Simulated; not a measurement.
# C4B6, a composed functional: a self-consistent calculation at fixed positions

Program: an electronic-structure code (development build), plane waves with its own PAW datasets. The cell is a known structure type with other elements put in, at an estimated volume. It was generated, and needn't be a real material.

## Input

Lengths are in Å, energies in eV and positions fractional. Keys for the starting density, mixing and convergence are left out.

```yaml
crystal:
  lattice:
    - [1.307806, 2.265186, 0.0]
    - [-1.307806, 2.265186, 0.0]
    - [0.0, 0.0, 11.535755]
  atoms:
    - { symbol: C, position: [0.3333, 0.3334, 0.13985] }
    - { symbol: C, position: [0.6666, 0.6667, 0.63985] }
    - { symbol: C, position: [0.3333, 0.3334, 0.36015] }
    - { symbol: C, position: [0.6667, 0.6667, 0.86015] }
    - { symbol: B, position: [0.3333, 0.3334, 0.9722] }
    - { symbol: B, position: [0.6666, 0.6667, 0.4722] }
    - { symbol: B, position: [0.3333, 0.3334, 0.5278] }
    - { symbol: B, position: [0.6667, 0.6667, 0.0278] }
    - { symbol: B, position: [0.3333, 0.3334, 0.75] }
    - { symbol: B, position: [0.6666, 0.6667, 0.25] }
kpoints:
  mp_grid: { grid: [8, 8, 2], shift: [0.0, 0.0, 0.5] }
magnetization:
  spin_polarized: false
scf:
  occupations: { method: cold, width: 0.0392 }
  lower_state_search: "off"
hamiltonian:
  pseudopotentials: { kind: paw }
  xc: { exchange: { rpw86: 0.21, rpbe: 0.79 }, correlation: lyp }
basis:
  ecutwfc: 420
```

## Result

- Free energy: -1931.4590 eV per cell, -193.1459 eV per atom (its zero depends on the PAW datasets)
- Energy extrapolated to zero smearing: -1931.4583 eV per cell
- Valence electrons: 34
- k-points at the start of the run: 64
- Spin: not polarised

Electrons near each atom are the smooth valence density's integral over a sphere (radii in Å: C 1.06, B 1.15). The spheres may overlap, only waves up to 11 Å⁻¹ are summed, and the values aren't ionic charges.

| Atom | Electrons |
|---|---|
| C 1 | 3.69 |
| C 2 | 3.69 |
| C 3 | 3.69 |
| C 4 | 3.69 |
| B 5 | 3.65 |
| B 6 | 3.65 |
| B 7 | 3.65 |
| B 8 | 3.65 |
| B 9 | 2.71 |
| B 10 | 2.71 |

Long-wave Fourier components of the smooth valence density, as its integral over the cell times exp(-iG·r), in electrons:

| h k l | d, Å | Re | Im |
|---|---|---|---|
| 0 0 2 | 5.768 | 1.83 | 0.00 |
| 0 0 4 | 2.884 | -1.55 | 0.00 |
| 0 1 0 | 2.265 | -5.36 | 0.00 |
| 1 0 0 | 2.265 | -5.35 | 0.00 |
| 1 1 0 | 2.265 | -5.35 | 0.00 |
| 0 1 1 | 2.223 | -2.43 | 0.00 |
| 0 1 -1 | 2.223 | 2.43 | 0.00 |
| 1 0 1 | 2.223 | -2.43 | 0.00 |
| 1 0 -1 | 2.223 | 2.43 | 0.00 |
| 1 1 1 | 2.223 | 2.43 | 0.00 |
| 1 1 -1 | 2.223 | -2.43 | 0.00 |
| 0 1 2 | 2.108 | -0.18 | 0.00 |
| 0 1 -2 | 2.108 | -0.18 | 0.00 |
| 1 0 2 | 2.108 | -0.18 | 0.00 |

This state isn't known to be the ground state.
